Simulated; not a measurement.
# CrSe, B3LYP: a self-consistent calculation at fixed positions

Program: an electronic-structure code (development build), plane waves with its own PAW datasets. The cell is a known structure type with other elements put in, at an estimated volume. It was generated, and needn't be a real material.

## Input

Lengths are in Å, energies in eV and positions fractional. Keys for the starting density, mixing and convergence are left out.

```yaml
crystal:
  lattice:
    - [0.0, 2.718807, 2.718807]
    - [2.718807, 0.0, 2.718807]
    - [2.718807, 2.718807, 0.0]
  atoms:
    - { symbol: Cr, position: [0.0, 0.0, 0.0], spin: 3.0 }
    - { symbol: Se, position: [0.5, 0.5, 0.5], spin: 0.0 }
kpoints:
  mp_grid: { grid: [6, 6, 6], shift: [0, 0, 0] }
magnetization:
  spin_polarized: true
scf:
  occupations: { method: fermi_dirac, width: 0.0171 }
hamiltonian:
  pseudopotentials: { kind: paw }
  xc: b3lyp
basis:
  ecutwfc: 420
```

## Result

- Free energy: -8863.5171 eV per cell, -4431.7585 eV per atom (its zero depends on the PAW datasets)
- Energy extrapolated to zero smearing: -8863.5169 eV per cell
- Valence electrons: 30
- k-points at the start of the run: 16
- Spin: collinear
- Total spin moment of the cell: about 4.0 μB

Electrons near each atom are the smooth valence density's integral over a sphere (radii in Å: Cr 1.40, Se 1.40). The spheres may overlap, only waves up to 11 Å⁻¹ are summed, and the values aren't ionic charges. The spin moments are the program's own, from other spheres that don't overlap.

| Atom | Electrons | Spin moment, μB |
|---|---|---|
| Cr 1 | 12.98 | 3.78 |
| Se 2 | 15.16 | -0.12 |

Long-wave Fourier components of the smooth valence density, as the integral over the cell of the density times exp(-iG·r), in electrons:

| h k l | d, Å | Re | Im |
|---|---|---|---|
| 1 1 1 | 3.139 | -1.59 | 0.00 |
| 0 0 1 | 3.139 | -1.59 | 0.00 |
| 0 1 0 | 3.139 | -1.59 | 0.00 |
| 1 0 0 | 3.139 | -1.59 | 0.00 |
| 0 1 1 | 2.719 | 19.0 | 0.00 |
| 1 0 1 | 2.719 | 19.0 | 0.00 |
| 1 1 0 | 2.719 | 19.0 | 0.00 |
| 1 1 2 | 1.923 | 13.9 | 0.00 |
| 1 -1 0 | 1.923 | 13.9 | 0.00 |
| 0 1 -1 | 1.923 | 13.9 | 0.00 |
| 1 0 -1 | 1.923 | 13.9 | 0.00 |
| 1 2 1 | 1.923 | 13.9 | 0.00 |
| 2 1 1 | 1.923 | 13.9 | 0.00 |
| 0 2 1 | 1.639 | -0.97 | 0.00 |

This state isn't known to be the ground state.
